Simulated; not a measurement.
# Pb2S2, RPBE: a self-consistent calculation at fixed positions

Program: an electronic-structure code (development build), plane waves with its own PAW datasets. The cell is strained, with displaced atoms. It was generated, and needn't be a real material.

## Input

Lengths are in Å, energies in eV and positions fractional. Keys for the starting density, mixing and convergence are left out.

```yaml
crystal:
  lattice:
    - [-2.98682, 0.028179, 3.007412]
    - [3.005592, 0.025104, 3.026184]
    - [-0.003074, 5.921289, 0.053283]
  atoms:
    - { symbol: Pb, position: [0.986221, 0.965133, 0.001182] }
    - { symbol: Pb, position: [0.524278, 0.50358, 0.489596] }
    - { symbol: S, position: [0.980646, 0.009067, 0.507517] }
    - { symbol: S, position: [0.508607, 0.538753, 0.997114] }
kpoints:
  mp_grid: { grid: [4, 4, 3], shift: [0.5, 0.5, 0.0] }
magnetization:
  spin_polarized: false
scf:
  occupations: { method: fermi_dirac }
  lower_state_search: "off"
hamiltonian:
  pseudopotentials: { kind: paw }
  xc: rpbe
basis:
  ecutwfc: 420
```

## Result

- Free energy: -25656.5391 eV per cell, -6414.1348 eV per atom (its zero depends on the PAW datasets)
- Energy extrapolated to zero smearing: -25656.5391 eV per cell
- Valence electrons: 40
- k-points at the start of the run: 24
- Spin: not polarised

Electrons near each atom are the smooth valence density's integral over a sphere (radii in Å: Pb 1.40, S 1.32). The spheres may overlap, only waves up to 11 Å⁻¹ are summed, and the values aren't ionic charges.

| Atom | Electrons |
|---|---|
| Pb 1 | 11.88 |
| Pb 2 | 11.85 |
| S 3 | 5.26 |
| S 4 | 5.28 |

Long-wave Fourier components of the smooth valence density, as its integral over the cell times exp(-iG·r), in electrons:

| h k l | d, Å | Re | Im |
|---|---|---|---|
| 0 0 1 | 5.921 | 0.03 | -0.51 |
| 0 1 0 | 4.265 | -0.09 | 3.10 |
| 1 0 0 | 4.238 | 0.05 | 3.04 |
| 0 1 1 | 3.480 | 10.3 | 3.22 |
| 1 0 1 | 3.468 | 10.3 | -0.19 |
| 0 1 -1 | 3.441 | 10.2 | 2.02 |
| 1 0 -1 | 3.425 | 10.2 | -1.33 |
| 1 1 0 | 3.016 | 19.8 | 0.30 |
| 1 -1 0 | 2.996 | 20.0 | -0.92 |
| 0 0 2 | 2.960 | 19.9 | 0.68 |
| 1 1 1 | 2.707 | -0.33 | 1.98 |
| 1 -1 1 | 2.675 | -0.06 | -0.35 |
| 1 -1 -1 | 2.672 | 0.11 | 0.36 |
| 1 1 -1 | 2.668 | -0.21 | 2.65 |

This state isn't known to be the ground state.
